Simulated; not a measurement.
# FeGa8Er2, PBE: a self-consistent calculation at fixed positions

Program: an electronic-structure code (development build), plane waves with its own PAW datasets. The cell is a known structure type with other elements put in, then strained and with its atoms displaced. It was generated, and needn't be a real material.

## Input

Lengths are in Å, energies in eV and positions fractional. Keys for the starting density, mixing and convergence are left out.

```yaml
crystal:
  lattice:
    - [4.207895, 0.015005, -0.022629]
    - [0.015005, 4.21991, 0.00012]
    - [-0.059259, 0.000314, 11.061366]
  atoms:
    - { symbol: Fe, position: [0.989214, 0.987611, 0.993705] }
    - { symbol: Ga, position: [0.982071, 0.48032, 0.104538] }
    - { symbol: Ga, position: [0.499046, 0.002848, 0.110564] }
    - { symbol: Ga, position: [0.044609, 0.547301, 0.890592] }
    - { symbol: Ga, position: [0.516017, 0.983538, 0.883263] }
    - { symbol: Ga, position: [0.520603, 0.496048, 0.278426] }
    - { symbol: Ga, position: [0.483094, 0.481383, 0.718552] }
    - { symbol: Er, position: [0.960231, 0.958248, 0.32188] }
    - { symbol: Er, position: [0.019287, 0.980344, 0.696658] }
    - { symbol: Ga, position: [0.016491, 0.509704, 0.484364] }
    - { symbol: Ga, position: [0.457281, 0.997463, 0.494469] }
kpoints:
  mp_grid: { grid: [4, 4, 2], shift: [0.0, 0.5, 0.0] }
magnetization:
  spin_polarized: false
scf:
  occupations: { method: fermi_dirac }
  lower_state_search: "off"
hamiltonian:
  pseudopotentials: { kind: paw }
  xc: pbe
basis:
  ecutwfc: 420
```

## Result

- Free energy: -58919.9284 eV per cell, -5356.3571 eV per atom (its zero depends on the PAW datasets)
- Energy extrapolated to zero smearing: -58919.3918 eV per cell
- Valence electrons: 164
- k-points at the start of the run: 16
- Spin: not polarised

Electrons near each atom are the smooth valence density's integral over a sphere (radii in Å: Fe 1.40, Ga 1.40, Er 1.40). The spheres may overlap, only waves up to 11 Å⁻¹ are summed, and the values aren't ionic charges.

| Atom | Electrons |
|---|---|
| Fe 1 | 16.30 |
| Ga 2 | 12.20 |
| Ga 3 | 12.15 |
| Ga 4 | 12.39 |
| Ga 5 | 12.31 |
| Ga 6 | 12.04 |
| Ga 7 | 12.03 |
| Er 8 | 20.21 |
| Er 9 | 20.12 |
| Ga 10 | 12.01 |
| Ga 11 | 12.00 |

Long-wave Fourier components of the smooth valence density, as its integral over the cell times exp(-iG·r), in electrons:

| h k l | d, Å | Re | Im |
|---|---|---|---|
| 0 0 1 | 11.061 | 8.24 | 0.52 |
| 0 0 2 | 5.530 | -2.60 | 7.23 |
| 0 1 0 | 4.220 | 27.0 | 9.77 |
| 1 0 0 | 4.208 | 26.5 | -1.26 |
| 1 0 -1 | 3.947 | -5.42 | 2.22 |
| 0 1 1 | 3.943 | 3.51 | 2.57 |
| 0 1 -1 | 3.942 | 4.65 | -2.81 |
| 1 0 1 | 3.919 | 13.9 | 3.68 |
| 0 0 3 | 3.687 | 14.2 | -8.50 |
| 1 0 -2 | 3.366 | 12.3 | -8.57 |
| 0 1 2 | 3.355 | -0.30 | 1.84 |
| 0 1 -2 | 3.355 | 15.0 | -3.32 |
| 1 0 2 | 3.332 | 8.07 | 0.63 |
| 1 1 0 | 2.990 | 4.09 | 11.8 |

This state isn't known to be the ground state.
